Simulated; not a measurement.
# CuFS2, PBE: a self-consistent calculation at fixed positions

Program: an electronic-structure code (development build), plane waves with its own PAW datasets. The cell is a known structure type with other elements put in, at an estimated volume. It was generated, and needn't be a real material.

## Input

Lengths are in Å, energies in eV and positions fractional. Keys for the starting density, mixing and convergence are left out.

```yaml
crystal:
  lattice:
    - [3.44889995, 0.0, 0.0]
    - [-1.72444997, 2.9868369, 0.0]
    - [0.0, -1.9912216, 6.17450333]
  atoms:
    - { symbol: Cu, position: [0.1481, 0.2962, 0.4443], spin: 1, spin_axis: [1.0, 0.0, 0.0] }
    - { symbol: F, position: [0.0, 0.0, 0.0] }
    - { symbol: S, position: [0.2657, 0.5314, 0.7971] }
    - { symbol: S, position: [0.7425, 0.485, 0.2275] }
kpoints:
  mp_grid: { grid: [6, 6, 3], shift: [0.0, 0.0, 0.0] }
magnetization:
  noncollinear: true
  spin_orbit: false
  spin_spiral: { q: [0.217, 0.227, -0.141] }
scf:
  occupations: { method: gaussian, width: 0.1319 }
hamiltonian:
  pseudopotentials: { kind: paw }
  xc: pbe
basis:
  ecutwfc: 420
```

## Result

- Free energy: -9232.9703 eV per cell, -2308.2426 eV per atom (its zero depends on the PAW datasets)
- Energy extrapolated to zero smearing: -9232.9527 eV per cell
- Valence electrons: 38
- k-points at the start of the run: 56
- Spin: spinor wavefunctions, with every site's spin moment under 0.01 μB

Electrons near each atom are the smooth valence density's integral over a sphere (radii in Å: Cu 1.40, F 0.96, S 1.32). The spheres may overlap, only waves up to 11 Å⁻¹ are summed, and the values aren't ionic charges.

| Atom | Electrons |
|---|---|
| Cu 1 | 18.58 |
| F 2 | 6.56 |
| S 3 | 4.95 |
| S 4 | 5.11 |

Long-wave Fourier components of the smooth valence density, as its integral over the cell times exp(-iG·r), in electrons:

| h k l | d, Å | Re | Im |
|---|---|---|---|
| 0 0 1 | 6.175 | -7.88 | -6.21 |
| 0 0 2 | 3.087 | 11.9 | 10.1 |
| 0 1 -1 | 2.949 | 13.6 | 11.5 |
| 1 0 0 | 2.949 | 13.6 | -11.5 |
| 1 -1 0 | 2.949 | 13.6 | 11.5 |
| 0 1 0 | 2.843 | -3.32 | -13.3 |
| 1 0 -1 | 2.843 | -3.32 | 13.3 |
| 1 -1 1 | 2.843 | -3.32 | -13.3 |
| 0 1 -2 | 2.510 | -2.92 | -6.91 |
| 1 0 1 | 2.510 | -2.92 | 6.91 |
| 1 -1 -1 | 2.510 | -2.92 | -6.91 |
| 0 1 1 | 2.325 | 2.89 | 12.7 |
| 1 0 -2 | 2.325 | 2.89 | -12.7 |
| 1 -1 2 | 2.325 | 2.89 | 12.7 |

This state isn't known to be the ground state.
